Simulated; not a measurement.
# Mo2Al2B2, a composed functional: a self-consistent calculation at fixed positions

Program: an electronic-structure code (development build), plane waves with its own PAW datasets. The cell is strained, with displaced atoms. It was generated, and needn't be a real material.

## Input

Lengths are in Å, energies in eV and positions fractional. Keys for the starting density, mixing and convergence are left out.

```yaml
crystal:
  lattice:
    - [3.233045, 0.06791, 0.097038]
    - [1.468682, -6.915346, 0.016242]
    - [-0.093715, -0.014319, -3.142294]
  atoms:
    - { symbol: Mo, position: [0.064869, 0.830456, 0.75632] }
    - { symbol: Mo, position: [0.966968, 0.207278, 0.296242] }
    - { symbol: Al, position: [0.305896, 0.381735, 0.740175] }
    - { symbol: Al, position: [0.659981, 0.611696, 0.244531] }
    - { symbol: B, position: [0.448257, 0.087022, 0.773785] }
    - { symbol: B, position: [0.568221, 0.917861, 0.13655] }
kpoints:
  mp_grid: { grid: [4, 2, 4], shift: [0, 0, 0] }
magnetization:
  spin_polarized: false
scf:
  occupations: { method: fermi_dirac }
hamiltonian:
  pseudopotentials: { kind: paw }
  xc: { exchange: pbe, correlation: pbe, exx: { coeff: 0.25 } }
basis:
  ecutwfc: 420
```

## Result

The hybrid ran on the mesh above. Its free energy and density were then corrected to a 6×3×6 mesh, by adding the change that a PBE run showed between the two meshes.

- Free energy: -11303.6673 eV per cell, -1883.9446 eV per atom (its zero depends on the PAW datasets)
- Valence electrons: 40
- k-points at the start of the run: 20
- Spin: not polarised

Electrons near each atom are the smooth valence density's integral over a sphere (radii in Å: Mo 1.40, Al 1.40, B 1.15). The spheres may overlap, only waves up to 11 Å⁻¹ are summed, and the values aren't ionic charges.

| Atom | Electrons |
|---|---|
| Mo 1 | 13.05 |
| Mo 2 | 13.07 |
| Al 3 | 2.95 |
| Al 4 | 2.51 |
| B 5 | 3.33 |
| B 6 | 3.37 |

Long-wave Fourier components of the smooth valence density, as the integral over the cell of the density times exp(-iG·r), in electrons:

| h k l | d, Å | Re | Im |
|---|---|---|---|
| 0 1 0 | 6.944 | 10.3 | -1.27 |
| 0 2 0 | 3.472 | -10.6 | 2.99 |
| 1 0 0 | 3.172 | 12.2 | -1.56 |
| 0 0 1 | 3.138 | -0.80 | 0.69 |
| 1 1 0 | 3.114 | 6.74 | -2.11 |
| 0 1 1 | 2.868 | -10.9 | 4.75 |
| 0 1 -1 | 2.852 | 12.0 | 0.77 |
| 1 -1 0 | 2.701 | 0.26 | 0.16 |
| 1 2 0 | 2.597 | -7.12 | 2.31 |
| 0 2 1 | 2.337 | -4.59 | 3.09 |
| 0 2 -1 | 2.320 | 7.72 | -0.31 |
| 0 3 0 | 2.315 | -9.39 | 3.52 |
| 1 0 -1 | 2.301 | -5.88 | 0.20 |
| 1 1 -1 | 2.275 | 6.93 | -0.16 |

This state isn't known to be the ground state.
